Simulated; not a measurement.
# WGe2, a composed functional: a self-consistent calculation at fixed positions

Program: an electronic-structure code (development build), plane waves with its own PAW datasets. The cell is strained, with displaced atoms. It was generated, and needn't be a real material.

## Input

Lengths are in Å, energies in eV and positions fractional. Keys for the starting density, mixing and convergence are left out.

```yaml
crystal:
  lattice:
    - [-0.042249, 3.328471, 0.017774]
    - [3.248688, -0.042249, -0.040824]
    - [1.658061, 1.619235, -4.391495]
  atoms:
    - { symbol: W, position: [0.000743, 0.923985, 0.99806] }
    - { symbol: Ge, position: [0.310126, 0.353254, 0.332529] }
    - { symbol: Ge, position: [0.625709, 0.697856, 0.637378] }
kpoints:
  mp_grid: { grid: [4, 4, 3], shift: [0, 0, 0] }
magnetization:
  spin_polarized: false
scf:
  occupations: { method: fermi_dirac }
hamiltonian:
  pseudopotentials: { kind: paw }
  xc:
    exchange: hjs_pbesol
    correlation: pbesol
    exx: { coeff: 0.217, omega: 0.21 }
basis:
  ecutwfc: 420
```

## Result

The hybrid ran on the mesh above. Its free energy and density were then corrected to a 6×6×4 mesh, by adding the change that a PBEsol run showed between the two meshes.

- Free energy: -18814.2218 eV per cell, -6271.4073 eV per atom (its zero depends on the PAW datasets)
- Valence electrons: 42
- k-points at the start of the run: 26
- Spin: not polarised

Electrons near each atom are the smooth valence density's integral over a sphere (radii in Å: W 1.40, Ge 1.40). The spheres may overlap, only waves up to 11 Å⁻¹ are summed, and the values aren't ionic charges.

| Atom | Electrons |
|---|---|
| W 1 | 12.42 |
| Ge 2 | 13.29 |
| Ge 3 | 13.20 |

Long-wave Fourier components of the smooth valence density, as its integral over the cell times exp(-iG·r), in electrons:

| h k l | d, Å | Re | Im |
|---|---|---|---|
| 0 0 1 | 4.379 | -2.96 | -1.13 |
| 1 0 0 | 3.121 | -2.94 | -2.22 |
| 1 0 1 | 3.100 | 0.64 | -2.09 |
| 0 1 1 | 3.070 | -2.23 | 4.17 |
| 0 1 0 | 3.020 | -2.47 | 4.89 |
| 1 -1 0 | 2.354 | 19.9 | 3.41 |
| 1 1 1 | 2.295 | 20.3 | 4.49 |
| 1 0 -1 | 2.206 | 20.2 | 1.61 |
| 0 1 2 | 2.198 | 19.6 | 2.63 |
| 0 0 2 | 2.189 | -0.72 | -0.90 |
| 1 0 2 | 2.183 | 18.5 | 5.87 |
| 0 1 -1 | 2.144 | 18.7 | -1.92 |
| 1 -1 -1 | 2.096 | -3.57 | -4.00 |
| 1 -1 1 | 2.052 | -5.07 | -6.09 |

This state isn't known to be the ground state.
